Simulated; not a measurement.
# SrIr2As2, HSE06: a self-consistent calculation at fixed positions

Program: an electronic-structure code (development build), plane waves with its own PAW datasets. The cell is a known structure type with other elements put in, at an estimated volume. It was generated, and needn't be a real material.

## Input

Lengths are in Å, energies in eV and positions fractional. Keys for the starting density, mixing and convergence are left out.

```yaml
crystal:
  lattice:
    - [2.133202, 3.694811, 0.0]
    - [-2.133202, 3.694811, 0.0]
    - [0.0, 0.0, 7.086816]
  atoms:
    - { symbol: Sr, position: [0.0, 0.0, 0.0] }
    - { symbol: Ir, position: [0.3333, 0.3334, 0.6308] }
    - { symbol: Ir, position: [0.6667, 0.6666, 0.3692] }
    - { symbol: As, position: [0.3333, 0.3334, 0.2508] }
    - { symbol: As, position: [0.6667, 0.6666, 0.7492] }
kpoints:
  mp_grid: { grid: [3, 3, 2], shift: [0, 0, 0] }
magnetization:
  spin_polarized: false
scf:
  occupations: { method: fermi_dirac, width: 0.0592 }
hamiltonian:
  pseudopotentials: { kind: paw }
  xc: hse06
basis:
  ecutwfc: 420
```

## Result

The hybrid ran on the mesh above. Its free energy and density were then corrected to a 5×5×3 mesh, by adding the change that a PBE run showed between the two meshes.

- Free energy: -37136.5671 eV per cell, -7427.3134 eV per atom (its zero depends on the PAW datasets)
- Valence electrons: 74
- k-points at the start of the run: 8
- Spin: not polarised

Electrons near each atom are the smooth valence density's integral over a sphere (radii in Å: Sr 1.40, Ir 1.40, As 1.40). The spheres may overlap, only waves up to 11 Å⁻¹ are summed, and the values aren't ionic charges.

| Atom | Electrons |
|---|---|
| Sr 1 | 8.10 |
| Ir 2 | 15.79 |
| Ir 3 | 15.79 |
| As 4 | 14.14 |
| As 5 | 14.14 |

Long-wave Fourier components of the smooth valence density, as its integral over the cell times exp(-iG·r), in electrons:

| h k l | d, Å | Re | Im |
|---|---|---|---|
| 0 0 1 | 7.087 | -12.7 | 0.00 |
| 0 1 0 | 3.695 | -17.4 | 0.00 |
| 1 0 0 | 3.695 | -17.3 | 0.00 |
| 1 1 0 | 3.695 | -17.3 | 0.00 |
| 0 0 2 | 3.543 | -18.3 | 0.00 |
| 0 1 1 | 3.276 | 7.82 | 0.00 |
| 0 1 -1 | 3.276 | 16.9 | 0.00 |
| 1 0 1 | 3.276 | 7.82 | 0.00 |
| 1 0 -1 | 3.276 | 16.9 | 0.00 |
| 1 1 1 | 3.276 | 16.9 | 0.00 |
| 1 1 -1 | 3.276 | 7.82 | 0.00 |
| 0 1 2 | 2.557 | -0.91 | 0.00 |
| 0 1 -2 | 2.557 | 27.5 | 0.00 |
| 1 0 2 | 2.557 | -0.92 | 0.00 |

This state isn't known to be the ground state.
